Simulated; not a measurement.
# Sr2SbIO6, a composed functional: a self-consistent calculation at fixed positions

Program: an electronic-structure code (development build), plane waves with its own PAW datasets. The cell is a known structure type with other elements put in, then strained and with its atoms displaced. It was generated, and needn't be a real material.

## Input

Lengths are in Å, energies in eV and positions fractional. Keys for the starting density, mixing and convergence are left out.

```yaml
crystal:
  lattice:
    - [0.093136, 5.966506, 0.095912]
    - [5.976389, 0.093136, -0.067773]
    - [3.084059, 2.960057, -4.272831]
  atoms:
    - { symbol: Sr, position: [0.270965, 0.770116, 0.499956] }
    - { symbol: Sr, position: [0.752237, 0.240544, 0.491101] }
    - { symbol: Sb, position: [0.93037, 0.96333, 0.078996] }
    - { symbol: I, position: [0.520956, 0.513827, 0.964507] }
    - { symbol: O, position: [0.709941, 0.746979, 0.541922] }
    - { symbol: O, position: [0.217623, 0.214499, 0.529667] }
    - { symbol: O, position: [0.282158, 0.247391, 0.951818] }
    - { symbol: O, position: [0.254288, 0.774248, 0.980559] }
    - { symbol: O, position: [0.788713, 0.762938, 0.97778] }
    - { symbol: O, position: [0.787812, 0.29284, 0.963063] }
kpoints:
  mp_grid: { grid: [4, 4, 4], shift: [0.0, 0.0, 0.0] }
magnetization:
  spin_polarized: false
scf:
  occupations: { method: tetrahedron }
  lower_state_search: "off"
hamiltonian:
  pseudopotentials: { kind: paw }
  xc: { exchange: r2scan, correlation: pbe }
basis:
  ecutwfc: 500
```

## Result

- Free energy: -24544.9237 eV per cell, -2454.4924 eV per atom (its zero depends on the PAW datasets)
- Valence electrons: 88
- k-points at the start of the run: 36
- Spin: not polarised

Electrons near each atom are the smooth valence density's integral over a sphere (radii in Å: Sr 1.40, Sb 1.40, I 1.40, O 0.95). The spheres may overlap, only waves up to 11 Å⁻¹ are summed, and the values aren't ionic charges.

| Atom | Electrons |
|---|---|
| Sr 1 | 7.93 |
| Sr 2 | 7.91 |
| Sb 3 | 13.48 |
| I 4 | 15.43 |
| O 5 | 5.95 |
| O 6 | 5.59 |
| O 7 | 5.61 |
| O 8 | 5.65 |
| O 9 | 5.73 |
| O 10 | 5.77 |

Long-wave Fourier components of the smooth valence density, as its integral over the cell times exp(-iG·r), in electrons:

| h k l | d, Å | Re | Im |
|---|---|---|---|
| 1 0 0 | 4.971 | -2.28 | 6.15 |
| 0 1 1 | 4.955 | -3.75 | -4.14 |
| 0 1 0 | 4.847 | 0.51 | 3.81 |
| 1 0 1 | 4.820 | 1.19 | -1.77 |
| 1 1 1 | 4.288 | 21.2 | 2.82 |
| 0 0 1 | 4.284 | 19.6 | 3.70 |
| 1 -1 0 | 4.154 | 20.7 | 0.47 |
| 1 -1 -1 | 3.043 | 16.4 | -3.12 |
| 1 1 0 | 3.041 | 16.9 | -1.45 |
| 1 1 2 | 3.021 | 18.4 | -1.84 |
| 0 2 1 | 2.986 | 18.7 | 0.76 |
| 2 0 1 | 2.981 | 18.0 | 6.65 |
| 1 -1 1 | 2.925 | 18.1 | -1.91 |
| 1 0 -1 | 2.610 | -2.12 | 9.43 |

This state isn't known to be the ground state.
